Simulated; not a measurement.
# Mn2PdYb2Co4, a composed functional: a self-consistent calculation at fixed positions

Program: an electronic-structure code (development build), plane waves with its own PAW datasets. The cell is a stack of two films. It was generated, and needn't be a real material.

## Input

Lengths are in Å, energies in eV and positions fractional. Keys for the starting density, mixing and convergence are left out.

```yaml
crystal:
  lattice:
    - [4.692635, 0.002062, -0.019904]
    - [2.26742, -4.059107, -0.026822]
    - [-0.0302, 0.030479, 7.131677]
  atoms:
    - { symbol: Mn, position: [0.047616, 0.145702, 0.142841] }
    - { symbol: Mn, position: [0.379668, 0.483322, 0.142118] }
    - { symbol: Pd, position: [0.714289, 0.81225, 0.140363] }
    - { symbol: Yb, position: [0.765254, 0.466928, 0.462018] }
    - { symbol: Yb, position: [0.091695, 0.815661, 0.618497] }
    - { symbol: Co, position: [0.612011, 0.293873, 0.850261] }
    - { symbol: Co, position: [0.596525, 0.799878, 0.842185] }
    - { symbol: Co, position: [0.429116, 0.135112, 0.542228] }
    - { symbol: Co, position: [0.098414, 0.293238, 0.843307] }
kpoints:
  mp_grid: { grid: [5, 5, 3], shift: [0.0, 0.5, 0.0] }
magnetization:
  spin_polarized: false
scf:
  occupations: { method: fermi_dirac }
  lower_state_search: standard
hamiltonian:
  pseudopotentials: { kind: paw }
  xc: { exchange: r2scan, correlation: pbe }
basis:
  ecutwfc: 500
```

## Result

- Free energy: -62915.3865 eV per cell, -6990.5985 eV per atom (its zero depends on the PAW datasets)
- Energy extrapolated to zero smearing: -62915.0297 eV per cell
- Valence electrons: 164
- k-points at the start of the run: 38
- Spin: not polarised

Electrons near each atom are the smooth valence density's integral over a sphere (radii in Å: Mn 1.40, Pd 1.40, Yb 1.40, Co 1.39). The spheres may overlap, only waves up to 11 Å⁻¹ are summed, and the values aren't ionic charges.

| Atom | Electrons |
|---|---|
| Mn 1 | 14.44 |
| Mn 2 | 14.37 |
| Pd 3 | 17.51 |
| Yb 4 | 22.33 |
| Yb 5 | 22.31 |
| Co 6 | 17.01 |
| Co 7 | 17.13 |
| Co 8 | 16.74 |
| Co 9 | 16.99 |

Long-wave Fourier components of the smooth valence density, as its integral over the cell times exp(-iG·r), in electrons:

| h k l | d, Å | Re | Im |
|---|---|---|---|
| 0 0 1 | 7.131 | 1.84 | 19.1 |
| 1 0 0 | 4.098 | -6.48 | 13.4 |
| 0 1 0 | 4.060 | -4.18 | -9.02 |
| 1 1 0 | 4.028 | -7.48 | -12.4 |
| 0 0 2 | 3.566 | 6.65 | -13.8 |
| 1 0 -1 | 3.558 | -13.7 | 3.42 |
| 1 0 1 | 3.548 | -0.67 | -0.06 |
| 0 1 -1 | 3.541 | -1.09 | -13.6 |
| 1 1 -1 | 3.525 | -2.66 | 1.54 |
| 0 1 1 | 3.515 | 4.18 | 3.27 |
| 1 1 1 | 3.490 | -11.3 | -1.03 |
| 1 0 -2 | 2.694 | 20.1 | 21.2 |
| 0 1 -2 | 2.691 | -28.4 | 14.0 |
| 1 0 2 | 2.686 | -28.2 | -9.04 |

This state isn't known to be the ground state.
